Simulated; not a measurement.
# CNH3, CAM-B3LYP: a self-consistent calculation at fixed positions

Program: an electronic-structure code (development build), plane waves with its own PAW datasets. The system is an isolated atom, molecule or cluster in a periodic box.

## Input

Lengths are in Å, energies in eV and positions fractional. Keys for the starting density, mixing and convergence are left out.

```yaml
crystal:
  lattice:
    - [8.971175, 0.0, 0.0]
    - [0.0, 9.882691, 0.0]
    - [0.0, 0.0, 11.135594]
  atoms:
    - { symbol: C, position: [0.521649814, 0.517245709, 0.451259658], spin: 1.0 }
    - { symbol: "N", position: [0.460635281, 0.539588541, 0.563569973], spin: 1.0 }
    - { symbol: H, position: [0.455479418, 0.572564426, 0.379951533] }
    - { symbol: H, position: [0.544520582, 0.427435574, 0.425250933] }
    - { symbol: H, position: [0.544310317, 0.564228287, 0.620048467] }
kpoints:
  mp_grid: { grid: [1, 1, 1], shift: [0, 0, 0] }
magnetization:
  spin_polarized: true
scf:
  occupations: { method: fermi_dirac }
hamiltonian:
  pseudopotentials: { kind: paw }
  xc: cam_b3lyp
basis:
  ecutwfc: 420
```

## Result

- Free energy: -681.3572 eV per cell, -136.2714 eV per atom (its zero depends on the PAW datasets)
- Energy extrapolated to zero smearing: -681.3572 eV per cell
- Valence electrons: 12
- k-points at the start of the run: 1
- Spin: collinear
- Total spin moment of the cell: about 0.0 μB

Electrons near each atom are the smooth valence density's integral over a sphere (radii in Å: C 1.06, N 1.02, H 0.66). The spheres may overlap, only waves up to 11 Å⁻¹ are summed, and the values aren't ionic charges. The spin moments are the program's own, from other spheres that don't overlap.

| Atom | Electrons | Spin moment, μB |
|---|---|---|
| C 1 | 4.55 | -0.09 |
| N 2 | 5.15 | 0.14 |
| H 3 | 0.83 | 0.00 |
| H 4 | 1.05 | 0.02 |
| H 5 | 0.96 | -0.02 |

Long-wave Fourier components of the smooth valence density, as its integral over the cell times exp(-iG·r), in electrons:

| h k l | d, Å | Re | Im |
|---|---|---|---|
| 0 0 1 | 11.136 | -10.4 | 0.37 |
| 0 1 0 | 9.883 | -11.0 | 2.02 |
| 1 0 0 | 8.971 | -11.0 | -0.58 |
| 0 1 1 | 7.392 | 9.13 | -2.05 |
| 0 1 -1 | 7.392 | 10.1 | -1.34 |
| 1 0 1 | 6.986 | 10.1 | 0.17 |
| 1 0 -1 | 6.986 | 9.11 | 0.81 |
| 1 1 0 | 6.643 | 10.5 | -1.32 |
| 1 -1 0 | 6.643 | 9.72 | 2.37 |
| 1 1 1 | 5.705 | -9.21 | 1.40 |
| 1 1 -1 | 5.705 | -9.17 | 0.80 |
| 1 -1 1 | 5.705 | -9.34 | -1.68 |
| 1 -1 -1 | 5.705 | -7.62 | -2.30 |
| 0 0 2 | 5.568 | 6.58 | -0.64 |

This state isn't known to be the ground state.
